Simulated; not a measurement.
# F3P2N2, a composed functional: a self-consistent calculation at fixed positions

Program: an electronic-structure code (development build), plane waves with its own PAW datasets. The cell is a crystal's, with a point defect. It was generated, and needn't be a real material.

## Input

Lengths are in Å, energies in eV and positions fractional. Keys for the starting density, mixing and convergence are left out.

```yaml
crystal:
  lattice:
    - [4.31574, 2.68959, -0.003873]
    - [4.314801, -2.688072, -0.040944]
    - [0.025064, -0.033488, -4.881201]
  atoms:
    - { symbol: F, position: [0.562603, 0.146887, 0.402382] }
    - { symbol: F, position: [0.161889, 0.60156, 0.91863] }
    - { symbol: F, position: [0.850254, 0.399964, 0.452182] }
    - { symbol: P, position: [0.104501, 0.878947, 0.976565] }
    - { symbol: P, position: [0.850734, 0.144333, 0.503666] }
    - { symbol: "N", position: [0.914541, 0.095512, 0.789656] }
    - { symbol: "N", position: [0.088093, 0.910306, 0.27973] }
kpoints:
  mp_grid: { grid: [2, 2, 2], shift: [0, 0, 0] }
magnetization:
  spin_polarized: false
scf:
  occupations: { method: fermi_dirac }
hamiltonian:
  pseudopotentials: { kind: paw }
  xc:
    exchange: pbe
    correlation: pbe
    exx: { coeff: 0.322, omega: 0.26 }
total_charge: 1
basis:
  ecutwfc: 420
```

## Result

The hybrid ran on the mesh above. Its free energy and density were then corrected to a 4×4×4 mesh, by adding the change that a PBE run showed between the two meshes.

- Free energy: -4703.8683 eV per cell, -671.9812 eV per atom (its zero depends on the PAW datasets)
- Valence electrons: 40
- k-points at the start of the run: 8
- Spin: not polarised

Electrons near each atom are the smooth valence density's integral over a sphere (radii in Å: F 0.96, P 1.39, N 1.02). The spheres may overlap, only waves up to 11 Å⁻¹ are summed, and the values aren't ionic charges.

| Atom | Electrons |
|---|---|
| F 1 | 6.84 |
| F 2 | 7.02 |
| F 3 | 7.07 |
| P 4 | 10.02 |
| P 5 | 11.17 |
| N 6 | 5.82 |
| N 7 | 5.38 |

Long-wave Fourier components of the smooth valence density, as its integral over the cell times exp(-iG·r), in electrons:

| h k l | d, Å | Re | Im |
|---|---|---|---|
| 0 0 1 | 4.881 | -5.57 | -2.18 |
| 1 0 0 | 4.565 | 12.6 | 2.63 |
| 0 1 0 | 4.563 | 4.76 | -5.44 |
| 1 1 0 | 4.315 | 12.7 | 6.18 |
| 0 1 1 | 3.362 | -3.19 | 8.81 |
| 1 0 -1 | 3.344 | 3.24 | -15.8 |
| 1 0 1 | 3.324 | 5.52 | -8.12 |
| 0 1 -1 | 3.305 | -0.77 | 14.1 |
| 1 1 1 | 3.249 | 0.78 | 7.23 |
| 1 1 -1 | 3.216 | 2.87 | 4.64 |
| 1 -1 0 | 2.689 | -11.2 | -2.17 |
| 2 1 0 | 2.537 | 14.8 | -5.43 |
| 1 2 0 | 2.536 | 3.07 | 3.90 |
| 0 0 2 | 2.440 | 4.28 | 13.8 |

This state isn't known to be the ground state.
